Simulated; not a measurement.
# Tm3Sn, a composed functional: a self-consistent calculation at fixed positions

Program: an electronic-structure code (development build), plane waves with its own PAW datasets. The cell is a known structure type with other elements put in, then strained and with its atoms displaced. It was generated, and needn't be a real material.

## Input

Lengths are in Å, energies in eV and positions fractional. Keys for the starting density, mixing and convergence are left out.

```yaml
crystal:
  lattice:
    - [4.655746, 0.134998, 0.060178]
    - [0.134998, 4.49468, 0.004096]
    - [0.060178, 0.004096, 4.431374]
  atoms:
    - { symbol: Tm, position: [0.006543, 0.483672, 0.49812] }
    - { symbol: Tm, position: [0.528818, 0.008378, 0.469543] }
    - { symbol: Tm, position: [0.474921, 0.533374, 0.002046] }
    - { symbol: Sn, position: [0.022152, 0.982909, 0.033491] }
kpoints:
  mp_grid: { grid: [4, 4, 4], shift: [0.0, 0.5, 0.0] }
magnetization:
  spin_polarized: false
scf:
  occupations: { method: cold, width: 0.1213 }
  lower_state_search: standard
hamiltonian:
  pseudopotentials: { kind: paw }
  xc: { exchange: r2scan, correlation: pbesol }
basis:
  ecutwfc: 500
```

## Result

- Free energy: -44848.1254 eV per cell, -11212.0314 eV per atom (its zero depends on the PAW datasets)
- Energy extrapolated to zero smearing: -44848.1265 eV per cell
- Valence electrons: 83
- k-points at the start of the run: 32
- Spin: not polarised

Electrons near each atom are the smooth valence density's integral over a sphere (radii in Å: Tm 1.40, Sn 1.40). The spheres may overlap, only waves up to 11 Å⁻¹ are summed, and the values aren't ionic charges.

| Atom | Electrons |
|---|---|
| Tm 1 | 21.07 |
| Tm 2 | 21.10 |
| Tm 3 | 21.09 |
| Sn 4 | 12.57 |

Long-wave Fourier components of the smooth valence density, as its integral over the cell times exp(-iG·r), in electrons:

| h k l | d, Å | Re | Im |
|---|---|---|---|
| 1 0 0 | 4.648 | -7.80 | -1.88 |
| 0 1 0 | 4.489 | -7.77 | 2.19 |
| 0 0 1 | 4.430 | -8.07 | -6.34 |
| 1 1 0 | 3.329 | -7.13 | 1.68 |
| 1 0 1 | 3.250 | -7.92 | -4.75 |
| 1 0 -1 | 3.166 | -8.42 | -7.19 |
| 0 1 1 | 3.154 | -7.13 | 2.30 |
| 0 1 -1 | 3.152 | -7.24 | 11.2 |
| 1 -1 0 | 3.138 | -8.60 | 8.10 |
| 1 1 1 | 2.686 | 51.2 | -2.26 |
| 1 1 -1 | 2.637 | 49.4 | -4.56 |
| 1 -1 1 | 2.582 | 48.3 | 0.88 |
| 1 -1 -1 | 2.540 | 47.4 | -1.65 |
| 2 0 0 | 2.324 | 44.4 | -3.41 |

This state isn't known to be the ground state.
